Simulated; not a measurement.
# O2GaAs, PBE: a self-consistent calculation at fixed positions

Program: an electronic-structure code (development build), plane waves with its own PAW datasets. The cell is a known structure type with other elements put in, then strained and with its atoms displaced. It was generated, and needn't be a real material.

## Input

Lengths are in Å, energies in eV and positions fractional. Keys for the starting density, mixing and convergence are left out.

```yaml
crystal:
  lattice:
    - [3.128735, -0.057679, 0.041854]
    - [-1.61432, 2.718435, -0.015232]
    - [-1.511696, 0.936263, 4.985999]
  atoms:
    - { symbol: O, position: [0.362863, 0.79668, 0.708747] }
    - { symbol: O, position: [0.697164, 0.313582, 0.283185] }
    - { symbol: Ga, position: [0.522834, 0.512771, 0.50275] }
    - { symbol: As, position: [0.144909, 0.047626, 0.035288] }
kpoints:
  mp_grid: { grid: [7, 7, 4], shift: [0.0, 0.0, 0.5] }
magnetization:
  spin_polarized: false
scf:
  occupations: { method: fermi_dirac, width: 0.0486 }
  lower_state_search: "off"
hamiltonian:
  pseudopotentials: { kind: paw }
  xc: pbe
basis:
  ecutwfc: 420
```

## Result

- Free energy: -9769.8010 eV per cell, -2442.4503 eV per atom (its zero depends on the PAW datasets)
- Energy extrapolated to zero smearing: -9769.8000 eV per cell
- Valence electrons: 40
- k-points at the start of the run: 98
- Spin: not polarised

Electrons near each atom are the smooth valence density's integral over a sphere (radii in Å: O 0.95, Ga 1.40, As 1.40). The spheres may overlap, only waves up to 11 Å⁻¹ are summed, and the values aren't ionic charges.

| Atom | Electrons |
|---|---|
| O 1 | 5.67 |
| O 2 | 5.85 |
| Ga 3 | 12.94 |
| As 4 | 14.38 |

Long-wave Fourier components of the smooth valence density, as its integral over the cell times exp(-iG·r), in electrons:

| h k l | d, Å | Re | Im |
|---|---|---|---|
| 0 0 1 | 5.004 | -1.15 | -2.60 |
| 1 -1 -1 | 2.692 | 5.85 | -2.22 |
| 0 1 0 | 2.644 | 0.02 | -1.85 |
| 1 0 0 | 2.631 | -6.58 | -5.25 |
| 1 -1 0 | 2.598 | 8.95 | -6.62 |
| 0 1 1 | 2.535 | 8.73 | -2.80 |
| 0 0 2 | 2.502 | 9.22 | -4.39 |
| 1 0 -1 | 2.487 | 9.34 | -5.36 |
| 1 0 1 | 2.197 | 17.3 | -9.39 |
| 1 -1 -2 | 2.194 | 18.4 | -1.13 |
| 0 1 -1 | 2.180 | 21.5 | -3.51 |
| 1 -1 1 | 2.049 | -4.18 | -5.20 |
| 0 1 2 | 2.008 | 1.35 | -4.90 |
| 1 0 -2 | 1.966 | 4.27 | -3.61 |

This state isn't known to be the ground state.
